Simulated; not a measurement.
# Br6Rh2, PBE: a self-consistent calculation at fixed positions

Program: an electronic-structure code (development build), plane waves with its own PAW datasets. The cell is a known structure type with other elements put in, at an estimated volume. It was generated, and needn't be a real material.

## Input

Lengths are in Å, energies in eV and positions fractional. Keys for the starting density, mixing and convergence are left out.

```yaml
crystal:
  lattice:
    - [3.106626, 5.377858, 0.0]
    - [3.106626, -5.377858, 0.0]
    - [2.070809, 0.0, -5.946543]
  atoms:
    - { symbol: Br, position: [0.226, 0.226, 0.781] }
    - { symbol: Br, position: [0.774, 0.774, 0.219] }
    - { symbol: Br, position: [0.425, 0.075, 0.219] }
    - { symbol: Br, position: [0.925, 0.575, 0.781] }
    - { symbol: Br, position: [0.575, 0.925, 0.781] }
    - { symbol: Br, position: [0.075, 0.425, 0.219] }
    - { symbol: Rh, position: [0.167, 0.833, 0.0] }
    - { symbol: Rh, position: [0.833, 0.167, 0.0] }
kpoints:
  mp_grid: { grid: [4, 4, 3], shift: [0.0, 0.0, 0.5] }
magnetization:
  spin_polarized: false
scf:
  occupations: { method: fermi_dirac }
  lower_state_search: "off"
hamiltonian:
  pseudopotentials: { kind: paw }
  xc: pbe
basis:
  ecutwfc: 420
```

## Result

- Free energy: -29507.6641 eV per cell, -3688.4580 eV per atom (its zero depends on the PAW datasets)
- Energy extrapolated to zero smearing: -29507.6636 eV per cell
- Valence electrons: 76
- k-points at the start of the run: 17
- Spin: not polarised

Electrons near each atom are the smooth valence density's integral over a sphere (radii in Å: Br 1.40, Rh 1.40). The spheres may overlap, only waves up to 11 Å⁻¹ are summed, and the values aren't ionic charges.

| Atom | Electrons |
|---|---|
| Br 1 | 6.20 |
| Br 2 | 6.20 |
| Br 3 | 6.22 |
| Br 4 | 6.22 |
| Br 5 | 6.22 |
| Br 6 | 6.22 |
| Rh 7 | 16.62 |
| Rh 8 | 16.62 |

Long-wave Fourier components of the smooth valence density, as its integral over the cell times exp(-iG·r), in electrons:

| h k l | d, Å | Re | Im |
|---|---|---|---|
| 0 0 1 | 5.947 | 36.2 | 0.00 |
| 1 -1 0 | 5.378 | -16.4 | 0.00 |
| 0 1 0 | 5.151 | 15.7 | 0.00 |
| 1 0 0 | 5.151 | 15.7 | 0.00 |
| 0 1 1 | 4.607 | 14.6 | 0.00 |
| 1 0 1 | 4.607 | 14.6 | 0.00 |
| 1 -1 1 | 3.989 | -13.1 | 0.00 |
| 1 -1 -1 | 3.989 | -13.1 | 0.00 |
| 0 1 -1 | 3.434 | 11.3 | 0.00 |
| 1 0 -1 | 3.434 | 11.3 | 0.00 |
| 1 1 1 | 3.061 | 20.1 | 0.00 |
| 1 -2 0 | 3.059 | -20.8 | 0.00 |
| 2 -1 0 | 3.059 | -20.8 | 0.00 |
| 0 1 2 | 2.973 | 9.87 | 0.00 |

This state isn't known to be the ground state.
